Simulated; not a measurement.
# I4, a composed functional: a self-consistent calculation at fixed positions

Program: an electronic-structure code (development build), plane waves with its own PAW datasets. The cell is strained, with displaced atoms. It was generated, and needn't be a real material.

## Input

Lengths are in Å, energies in eV and positions fractional. Keys for the starting density, mixing and convergence are left out.

```yaml
crystal:
  lattice:
    - [3.499432, 2.497261, 0.002883]
    - [3.490625, -2.483936, -0.084245]
    - [0.109679, -0.177709, -9.447936]
  atoms:
    - { symbol: I, position: [0.096108, 0.880146, 0.852368] }
    - { symbol: I, position: [0.410272, 0.583114, 0.371928] }
    - { symbol: I, position: [0.816795, 0.198856, 0.093267] }
    - { symbol: I, position: [0.655376, 0.330655, 0.706161] }
kpoints:
  mp_grid: { grid: [5, 5, 2], shift: [0.0, 0.5, 0.0] }
magnetization:
  spin_polarized: false
scf:
  occupations: { method: fermi_dirac, width: 0.0551 }
  lower_state_search: "off"
hamiltonian:
  pseudopotentials: { kind: paw }
  xc: { exchange: slater, correlation: pbe }
basis:
  ecutwfc: 420
```

## Result

- Free energy: -29179.0809 eV per cell, -7294.7702 eV per atom (its zero depends on the PAW datasets)
- Energy extrapolated to zero smearing: -29179.0678 eV per cell
- Valence electrons: 68
- k-points at the start of the run: 26
- Spin: not polarised

Electrons near each atom are the smooth valence density's integral over a sphere (radii in Å: I 1.40). The spheres may overlap, only waves up to 11 Å⁻¹ are summed, and the values aren't ionic charges.

| Atom | Electrons |
|---|---|
| I 1 | 15.06 |
| I 2 | 14.90 |
| I 3 | 14.94 |
| I 4 | 15.05 |

Long-wave Fourier components of the smooth valence density, as its integral over the cell times exp(-iG·r), in electrons:

| h k l | d, Å | Re | Im |
|---|---|---|---|
| 0 0 1 | 9.441 | 7.39 | 7.64 |
| 0 0 2 | 4.721 | -10.4 | 6.94 |
| 1 0 0 | 4.063 | -2.23 | 8.00 |
| 0 1 0 | 4.047 | -3.83 | -8.00 |
| 0 1 1 | 3.779 | 18.6 | 0.87 |
| 1 0 -1 | 3.754 | 21.3 | 0.79 |
| 1 0 1 | 3.711 | 15.7 | 12.5 |
| 0 1 -1 | 3.663 | 15.1 | -12.3 |
| 1 1 0 | 3.494 | 44.6 | 2.01 |
| 1 1 1 | 3.302 | 2.49 | 4.64 |
| 1 1 -1 | 3.252 | 7.28 | -5.56 |
| 0 0 3 | 3.147 | 3.79 | -20.8 |
| 0 1 2 | 3.140 | -22.2 | -0.55 |
| 1 0 -2 | 3.104 | -19.8 | -0.20 |

This state isn't known to be the ground state.
